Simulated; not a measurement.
# InTl4, PBE: a self-consistent calculation at fixed positions

Program: an electronic-structure code (development build), plane waves with its own PAW datasets. The cell is a known structure type with other elements put in, at an estimated volume. It was generated, and needn't be a real material.

## Input

Lengths are in Å, energies in eV and positions fractional. Keys for the starting density, mixing and convergence are left out.

```yaml
crystal:
  lattice:
    - [0.0, 4.941362, 0.0]
    - [4.941362, 0.0, 0.0]
    - [2.470681, 2.470681, -5.960878]
  atoms:
    - { symbol: In, position: [0.0, 0.0, 0.0] }
    - { symbol: Tl, position: [0.75, 0.25, 0.5] }
    - { symbol: Tl, position: [0.25, 0.75, 0.5] }
    - { symbol: Tl, position: [0.38299, 0.38299, 0.23402] }
    - { symbol: Tl, position: [0.61701, 0.61701, 0.76598] }
kpoints:
  mp_grid: { grid: [4, 4, 3], shift: [0.5, 0.5, 0.5] }
magnetization:
  spin_polarized: false
scf:
  occupations: { method: fermi_dirac, width: 0.0128 }
  lower_state_search: "off"
hamiltonian:
  pseudopotentials: { kind: paw }
  xc: pbe
basis:
  ecutwfc: 420
```

## Result

- Free energy: -51372.7105 eV per cell, -10274.5421 eV per atom (its zero depends on the PAW datasets)
- Energy extrapolated to zero smearing: -51372.7090 eV per cell
- Valence electrons: 65
- k-points at the start of the run: 16
- Spin: not polarised

Electrons near each atom are the smooth valence density's integral over a sphere (radii in Å: In 1.40, Tl 1.40). The spheres may overlap, only waves up to 11 Å⁻¹ are summed, and the values aren't ionic charges.

| Atom | Electrons |
|---|---|
| In 1 | 11.24 |
| Tl 2 | 11.36 |
| Tl 3 | 11.36 |
| Tl 4 | 11.40 |
| Tl 5 | 11.40 |

Long-wave Fourier components of the smooth valence density, as its integral over the cell times exp(-iG·r), in electrons:

| h k l | d, Å | Re | Im |
|---|---|---|---|
| 0 0 1 | 5.961 | -8.48 | 0.00 |
| 0 1 0 | 4.565 | -4.38 | 0.00 |
| 0 1 1 | 4.565 | -4.39 | 0.00 |
| 1 0 0 | 4.565 | -4.38 | 0.00 |
| 1 0 1 | 4.565 | -4.39 | 0.00 |
| 1 1 1 | 3.494 | 8.47 | 0.00 |
| 1 -1 0 | 3.494 | 8.41 | 0.00 |
| 0 1 2 | 3.097 | 16.2 | 0.00 |
| 0 1 -1 | 3.097 | 16.2 | 0.00 |
| 1 0 2 | 3.097 | 16.2 | 0.00 |
| 1 0 -1 | 3.097 | 16.2 | 0.00 |
| 1 1 0 | 3.014 | 22.8 | 0.00 |
| 1 1 2 | 3.014 | 22.8 | 0.00 |
| 1 -1 1 | 3.014 | 22.8 | 0.00 |

This state isn't known to be the ground state.
